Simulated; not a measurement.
# Nb4Ga4N4, PBE: a self-consistent calculation at fixed positions

Program: an electronic-structure code (development build), plane waves with its own PAW datasets. The cell is a known structure type with other elements put in, then strained and with its atoms displaced. It was generated, and needn't be a real material.

## Input

Lengths are in Å, energies in eV and positions fractional. Keys for the starting density, mixing and convergence are left out.

```yaml
crystal:
  lattice:
    - [4.355456, 0.130337, 0.006248]
    - [0.130337, 4.351583, 0.082103]
    - [0.010736, 0.141087, 7.850534]
  atoms:
    - { symbol: Nb, position: [0.985269, 0.500719, 0.668536] }
    - { symbol: Nb, position: [0.514373, 0.983122, 0.675075] }
    - { symbol: Nb, position: [0.001847, 0.012422, 0.326996] }
    - { symbol: Nb, position: [0.494515, 0.493859, 0.323691] }
    - { symbol: Ga, position: [0.005846, 0.009316, 0.916687] }
    - { symbol: Ga, position: [0.502003, 0.500191, 0.916297] }
    - { symbol: Ga, position: [0.995314, 0.498693, 0.087769] }
    - { symbol: Ga, position: [0.504114, 0.008236, 0.103395] }
    - { symbol: "N", position: [0.995149, 0.003471, 0.627508] }
    - { symbol: "N", position: [0.501429, 0.499094, 0.626603] }
    - { symbol: "N", position: [0.9982, 0.497584, 0.374492] }
    - { symbol: "N", position: [0.496924, 0.980461, 0.359843] }
kpoints:
  mp_grid: { grid: [4, 4, 3], shift: [0.5, 0.0, 0.0] }
magnetization:
  spin_polarized: false
scf:
  occupations: { method: methfessel_paxton, width: 0.0316 }
  lower_state_search: "off"
hamiltonian:
  pseudopotentials: { kind: paw }
  xc: pbe
basis:
  ecutwfc: 420
```

## Result

- Free energy: -34880.8581 eV per cell, -2906.7382 eV per atom (its zero depends on the PAW datasets)
- Energy extrapolated to zero smearing: -34880.8582 eV per cell
- Valence electrons: 124
- k-points at the start of the run: 24
- Spin: not polarised

Electrons near each atom are the smooth valence density's integral over a sphere (radii in Å: Nb 1.40, Ga 1.40, N 1.02). The spheres may overlap, only waves up to 11 Å⁻¹ are summed, and the values aren't ionic charges.

| Atom | Electrons |
|---|---|
| Nb 1 | 11.51 |
| Nb 2 | 11.49 |
| Nb 3 | 11.57 |
| Nb 4 | 11.56 |
| Ga 5 | 12.36 |
| Ga 6 | 12.37 |
| Ga 7 | 12.44 |
| Ga 8 | 12.58 |
| N 9 | 4.98 |
| N 10 | 4.97 |
| N 11 | 4.98 |
| N 12 | 5.02 |

Long-wave Fourier components of the smooth valence density, as its integral over the cell times exp(-iG·r), in electrons:

| h k l | d, Å | Re | Im |
|---|---|---|---|
| 0 0 1 | 7.846 | 6.70 | -1.97 |
| 1 0 0 | 4.350 | -0.01 | 1.75 |
| 0 1 0 | 4.344 | -0.15 | -0.97 |
| 0 0 2 | 3.923 | -2.96 | -1.68 |
| 0 1 1 | 3.861 | -1.50 | -1.98 |
| 1 0 1 | 3.806 | -1.60 | 0.56 |
| 1 0 -1 | 3.802 | 1.28 | -1.34 |
| 0 1 -1 | 3.742 | 1.31 | -0.34 |
| 1 1 0 | 3.170 | 0.03 | -2.15 |
| 1 -1 0 | 2.986 | 0.21 | 1.29 |
| 1 1 1 | 2.967 | 1.54 | 5.49 |
| 0 1 2 | 2.966 | -1.77 | -0.74 |
| 1 0 2 | 2.915 | 4.97 | 0.10 |
| 1 0 -2 | 2.912 | 0.87 | -0.97 |

This state isn't known to be the ground state.
